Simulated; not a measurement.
# LuSnRh4, r2SCANh: a self-consistent calculation at fixed positions

Program: an electronic-structure code (development build), plane waves with its own PAW datasets. The cell is a known structure type with other elements put in, at an estimated volume. It was generated, and needn't be a real material.

## Input

Lengths are in Å, energies in eV and positions fractional. Keys for the starting density, mixing and convergence are left out.

```yaml
crystal:
  lattice:
    - [0.0, 3.579419, 3.579419]
    - [3.579419, 0.0, 3.579419]
    - [3.579419, 3.579419, 0.0]
  atoms:
    - { symbol: Lu, position: [0.0, 0.0, 0.0] }
    - { symbol: Sn, position: [0.25, 0.25, 0.25] }
    - { symbol: Rh, position: [0.623, 0.623, 0.623] }
    - { symbol: Rh, position: [0.131, 0.623, 0.623] }
    - { symbol: Rh, position: [0.623, 0.623, 0.131] }
    - { symbol: Rh, position: [0.623, 0.131, 0.623] }
kpoints:
  mp_grid: { grid: [3, 3, 3], shift: [0, 0, 0] }
magnetization:
  spin_polarized: false
scf:
  occupations: { method: fermi_dirac, width: 0.0231 }
hamiltonian:
  pseudopotentials: { kind: paw }
  xc: r2scanh
basis:
  ecutwfc: 500
```

## Result

The hybrid ran on the mesh above. Its free energy and density were then corrected to a 4×4×4 mesh, by adding the change that an r2SCAN run showed between the two meshes.

- Free energy: -46441.2075 eV per cell, -7740.2013 eV per atom (its zero depends on the PAW datasets)
- Valence electrons: 107
- k-points at the start of the run: 4
- Spin: not polarised

Electrons near each atom are the smooth valence density's integral over a sphere (radii in Å: Lu 1.40, Sn 1.40, Rh 1.40). The spheres may overlap, only waves up to 11 Å⁻¹ are summed, and the values aren't ionic charges.

| Atom | Electrons |
|---|---|
| Lu 1 | 23.08 |
| Sn 2 | 12.34 |
| Rh 3 | 16.74 |
| Rh 4 | 16.74 |
| Rh 5 | 16.74 |
| Rh 6 | 16.74 |

Long-wave Fourier components of the smooth valence density, as its integral over the cell times exp(-iG·r), in electrons:

| h k l | d, Å | Re | Im |
|---|---|---|---|
| 0 0 1 | 4.133 | 0.70 | 7.82 |
| 0 1 0 | 4.133 | 0.70 | 7.82 |
| 1 0 0 | 4.133 | 0.70 | 7.82 |
| 1 1 1 | 4.133 | 0.70 | -7.82 |
| 0 1 1 | 3.579 | 10.8 | 0.00 |
| 1 0 1 | 3.579 | 10.8 | 0.00 |
| 1 1 0 | 3.579 | 10.8 | 0.00 |
| 0 1 -1 | 2.531 | 22.2 | 0.00 |
| 1 0 -1 | 2.531 | 22.2 | 0.00 |
| 1 1 2 | 2.531 | 22.2 | 0.00 |
| 1 2 1 | 2.531 | 22.2 | 0.00 |
| 1 -1 0 | 2.531 | 22.2 | 0.00 |
| 2 1 1 | 2.531 | 22.2 | 0.00 |
| 0 1 2 | 2.159 | 23.9 | 16.5 |

This state isn't known to be the ground state.
